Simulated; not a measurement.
# La4S8Cu3, PBE: a self-consistent calculation at fixed positions

Program: an electronic-structure code (development build), plane waves with its own PAW datasets. The cell is a crystal's, with a point defect. It was generated, and needn't be a real material.

## Input

Lengths are in Å, energies in eV and positions fractional. Keys for the starting density, mixing and convergence are left out.

```yaml
crystal:
  lattice:
    - [6.70801, 0.030103, -0.016401]
    - [0.033249, 7.403347, -0.062916]
    - [-1.083063, -0.063698, 7.010885]
  atoms:
    - { symbol: La, position: [0.811041, 0.055172, 0.196874] }
    - { symbol: La, position: [0.19686, 0.553937, 0.302512] }
    - { symbol: La, position: [0.174022, 0.956483, 0.793125] }
    - { symbol: La, position: [0.804498, 0.438934, 0.709171] }
    - { symbol: S, position: [0.407847, 0.623414, 0.713822] }
    - { symbol: S, position: [0.570154, 0.13621, 0.775445] }
    - { symbol: S, position: [0.5888, 0.382378, 0.291442] }
    - { symbol: S, position: [0.416227, 0.887979, 0.236392] }
    - { symbol: Cu, position: [0.409696, 0.141084, 0.430337] }
    - { symbol: Cu, position: [0.598186, 0.833651, 0.572048] }
    - { symbol: Cu, position: [0.413183, 0.351942, 0.926411] }
    - { symbol: S, position: [0.098444, 0.237003, 0.494456] }
    - { symbol: S, position: [0.913432, 0.730126, 0.99493] }
    - { symbol: S, position: [0.910754, 0.771983, 0.495422] }
    - { symbol: S, position: [0.082603, 0.271284, 0.005473] }
kpoints:
  mp_grid: { grid: [3, 3, 3], shift: [0.0, 0.5, 0.0] }
magnetization:
  spin_polarized: false
scf:
  occupations: { method: gaussian, width: 0.0517 }
  lower_state_search: "off"
hamiltonian:
  pseudopotentials: { kind: paw }
  xc: pbe
total_charge: 1
basis:
  ecutwfc: 420
```

## Result

- Free energy: -52122.8008 eV per cell, -3474.8534 eV per atom (its zero depends on the PAW datasets)
- Energy extrapolated to zero smearing: -52122.7904 eV per cell
- Valence electrons: 148
- k-points at the start of the run: 14
- Spin: not polarised

Electrons near each atom are the smooth valence density's integral over a sphere (radii in Å: La 1.40, S 1.32, Cu 1.40). The spheres may overlap, only waves up to 11 Å⁻¹ are summed, and the values aren't ionic charges.

| Atom | Electrons |
|---|---|
| La 1 | 8.10 |
| La 2 | 8.11 |
| La 3 | 8.11 |
| La 4 | 8.11 |
| S 5 | 5.29 |
| S 6 | 5.36 |
| S 7 | 5.25 |
| S 8 | 5.25 |
| Cu 9 | 18.54 |
| Cu 10 | 18.43 |
| Cu 11 | 18.38 |
| S 12 | 5.38 |
| S 13 | 5.28 |
| S 14 | 5.36 |
| S 15 | 5.39 |

Long-wave Fourier components of the smooth valence density, as its integral over the cell times exp(-iG·r), in electrons:

| h k l | d, Å | Re | Im |
|---|---|---|---|
| 0 1 0 | 7.402 | 9.49 | -14.2 |
| 0 0 1 | 7.008 | -17.3 | 8.18 |
| 1 0 0 | 6.627 | -32.2 | -8.78 |
| 1 0 -1 | 5.237 | 18.6 | -1.00 |
| 0 1 -1 | 5.132 | -12.9 | -8.45 |
| 0 1 1 | 5.047 | -23.7 | -19.6 |
| 1 1 0 | 4.953 | -23.6 | 15.5 |
| 1 -1 0 | 4.922 | 11.0 | -6.90 |
| 1 0 1 | 4.481 | 9.44 | -12.9 |
| 1 1 -1 | 4.311 | 15.4 | 14.4 |
| 1 -1 -1 | 4.240 | 8.63 | -14.3 |
| 1 -1 1 | 3.844 | 16.2 | 3.21 |
| 1 1 1 | 3.822 | 37.7 | 17.0 |
| 0 2 0 | 3.701 | -12.3 | 13.4 |

This state isn't known to be the ground state.
